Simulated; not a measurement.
# Tb3Mn3SiGa2, r2SCAN +U: a self-consistent calculation at fixed positions

Program: an electronic-structure code (development build), plane waves with its own PAW datasets. The cell is strained, with displaced atoms. It was generated, and needn't be a real material.

## Input

Lengths are in Å, energies in eV and positions fractional. Keys for the starting density, mixing and convergence are left out.

```yaml
crystal:
  lattice:
    - [7.155878, 0.024831, -0.043367]
    - [-3.556434, 6.06932, 0.038436]
    - [-0.026517, 0.011828, 4.298609]
  atoms:
    - { symbol: Tb, position: [0.541337, 0.988019, 0.505576], spin: 6.0 }
    - { symbol: Tb, position: [0.458426, 0.436665, 0.445815], spin: 6.0 }
    - { symbol: Tb, position: [0.984647, 0.529963, 0.482996], spin: 6.0 }
    - { symbol: Mn, position: [0.222145, 0.994654, 0.036838], spin: 4.5 }
    - { symbol: Mn, position: [0.798566, 0.765657, 0.986351], spin: 4.5 }
    - { symbol: Mn, position: [0.996513, 0.248408, 0.03728], spin: 4.5 }
    - { symbol: Si, position: [0.030675, 0.975462, 0.524612] }
    - { symbol: Ga, position: [0.361353, 0.658312, 0.975479] }
    - { symbol: Ga, position: [0.675008, 0.316493, 0.961174] }
kpoints:
  mp_grid: { grid: [3, 3, 4], shift: [0.5, 0.5, 0.5] }
magnetization:
  spin_polarized: true
scf:
  occupations: { method: methfessel_paxton, width: 0.1985 }
hamiltonian:
  pseudopotentials: { kind: paw }
  xc: r2scan
  hubbard:
    projectors: all-electron-ortho-atomic
    sites:
      - { species: Mn, l: d, u_eff: 4.22 }
      - { species: Tb, l: f, u_eff: 2.45 }
basis:
  ecutwfc: 500
```

## Result

- Free energy: -49801.8430 eV per cell, -5533.5381 eV per atom (its zero depends on the PAW datasets)
- Energy extrapolated to zero smearing: -49801.8431 eV per cell
- Valence electrons: 132
- k-points at the start of the run: 18
- Spin: collinear
- Total spin moment of the cell: about 14.0 μB

Electrons near each atom are the smooth valence density's integral over a sphere (radii in Å: Tb 1.40, Mn 1.40, Si 1.40, Ga 1.40). The spheres may overlap, only waves up to 11 Å⁻¹ are summed, and the values aren't ionic charges. The spin moments are the program's own, from other spheres that don't overlap.

| Atom | Electrons | Spin moment, μB |
|---|---|---|
| Tb 1 | 16.74 | 6.11 |
| Tb 2 | 16.74 | 6.12 |
| Tb 3 | 16.79 | 6.15 |
| Mn 4 | 14.12 | 4.29 |
| Mn 5 | 14.02 | -4.39 |
| Mn 6 | 14.00 | -4.44 |
| Si 7 | 3.40 | -0.03 |
| Ga 8 | 12.25 | -0.04 |
| Ga 9 | 12.38 | -0.03 |

Long-wave Fourier components of the smooth valence density, as its integral over the cell times exp(-iG·r), in electrons:

| h k l | d, Å | Re | Im |
|---|---|---|---|
| 1 0 0 | 6.186 | -5.58 | 2.34 |
| 1 -1 0 | 6.148 | -8.19 | -3.01 |
| 0 1 0 | 6.082 | -8.29 | -2.09 |
| 0 0 1 | 4.298 | 12.6 | -5.84 |
| 2 -1 0 | 3.578 | 0.87 | -3.11 |
| 1 -1 -1 | 3.545 | 14.7 | 5.76 |
| 1 0 -1 | 3.543 | 20.7 | 2.37 |
| 1 1 0 | 3.538 | -1.32 | -7.14 |
| 0 1 1 | 3.519 | 8.14 | 2.82 |
| 1 0 1 | 3.517 | 9.84 | -2.12 |
| 1 -2 0 | 3.517 | -1.92 | -11.0 |
| 1 -1 1 | 3.501 | 13.9 | -3.20 |
| 0 1 -1 | 3.501 | 16.2 | -0.60 |
| 2 0 0 | 3.093 | 17.9 | 6.34 |

This state isn't known to be the ground state. An open f shell has many self-consistent states, and a run often ends in a higher one.
